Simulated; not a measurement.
# O2H2Br6, r2SCAN: a self-consistent calculation at fixed positions

Program: an electronic-structure code (development build), plane waves with its own PAW datasets. The cell is a known structure type with other elements put in, then strained and with its atoms displaced. It was generated, and needn't be a real material.

## Input

Lengths are in Å, energies in eV and positions fractional. Keys for the starting density, mixing and convergence are left out.

```yaml
crystal:
  lattice:
    - [0.033169, 3.541142, 0.037309]
    - [7.880422, -1.69812, 0.00723]
    - [3.473618, -0.050285, -7.836982]
  atoms:
    - { symbol: O, position: [0.762582, 0.460302, 0.60895] }
    - { symbol: O, position: [0.269406, 0.549096, 0.409362] }
    - { symbol: H, position: [0.147686, 0.381159, 0.691802] }
    - { symbol: H, position: [0.734707, 0.59889, 0.315137] }
    - { symbol: Br, position: [0.320938, 0.639331, 0.742269] }
    - { symbol: Br, position: [0.671584, 0.332379, 0.247533] }
    - { symbol: Br, position: [0.592162, 0.241493, 0.923074] }
    - { symbol: Br, position: [0.37667, 0.750875, 0.07422] }
    - { symbol: Br, position: [0.038912, 0.108579, 0.630043] }
    - { symbol: Br, position: [0.939607, 0.871519, 0.345711] }
kpoints:
  mp_grid: { grid: [5, 3, 3], shift: [0.5, 0.0, 0.5] }
magnetization:
  spin_polarized: false
scf:
  occupations: { method: fermi_dirac }
  lower_state_search: "off"
hamiltonian:
  pseudopotentials: { kind: paw }
  xc: r2scan
basis:
  ecutwfc: 500
```

## Result

- Free energy: -17910.1090 eV per cell, -1791.0109 eV per atom (its zero depends on the PAW datasets)
- Energy extrapolated to zero smearing: -17909.8546 eV per cell
- Valence electrons: 56
- k-points at the start of the run: 23
- Spin: not polarised

Electrons near each atom are the smooth valence density's integral over a sphere (radii in Å: O 0.95, H 0.66, Br 1.40). The spheres may overlap, only waves up to 11 Å⁻¹ are summed, and the values aren't ionic charges.

| Atom | Electrons |
|---|---|
| O 1 | 5.21 |
| O 2 | 5.20 |
| H 3 | 0.37 |
| H 4 | 0.35 |
| Br 5 | 5.74 |
| Br 6 | 5.74 |
| Br 7 | 5.75 |
| Br 8 | 5.75 |
| Br 9 | 5.76 |
| Br 10 | 5.76 |

Long-wave Fourier components of the smooth valence density, as its integral over the cell times exp(-iG·r), in electrons:

| h k l | d, Å | Re | Im |
|---|---|---|---|
| 0 0 1 | 7.847 | -6.95 | 0.04 |
| 0 1 0 | 7.228 | -9.88 | 0.19 |
| 0 1 1 | 6.870 | 9.01 | -1.68 |
| 0 1 -1 | 4.492 | 0.53 | 0.61 |
| 0 1 2 | 4.236 | -0.09 | 0.38 |
| 0 2 1 | 3.940 | -4.54 | 3.42 |
| 0 0 2 | 3.924 | -2.80 | -1.02 |
| 0 2 0 | 3.614 | -0.94 | -1.16 |
| 1 0 0 | 3.459 | -1.69 | -0.04 |
| 0 2 2 | 3.435 | -0.51 | -2.74 |
| 1 -1 0 | 3.418 | -3.26 | 0.27 |
| 1 -1 -1 | 3.275 | -4.38 | -0.55 |
| 1 0 1 | 3.257 | -7.01 | 0.47 |
| 1 0 -1 | 3.080 | -7.76 | -0.76 |

This state isn't known to be the ground state.
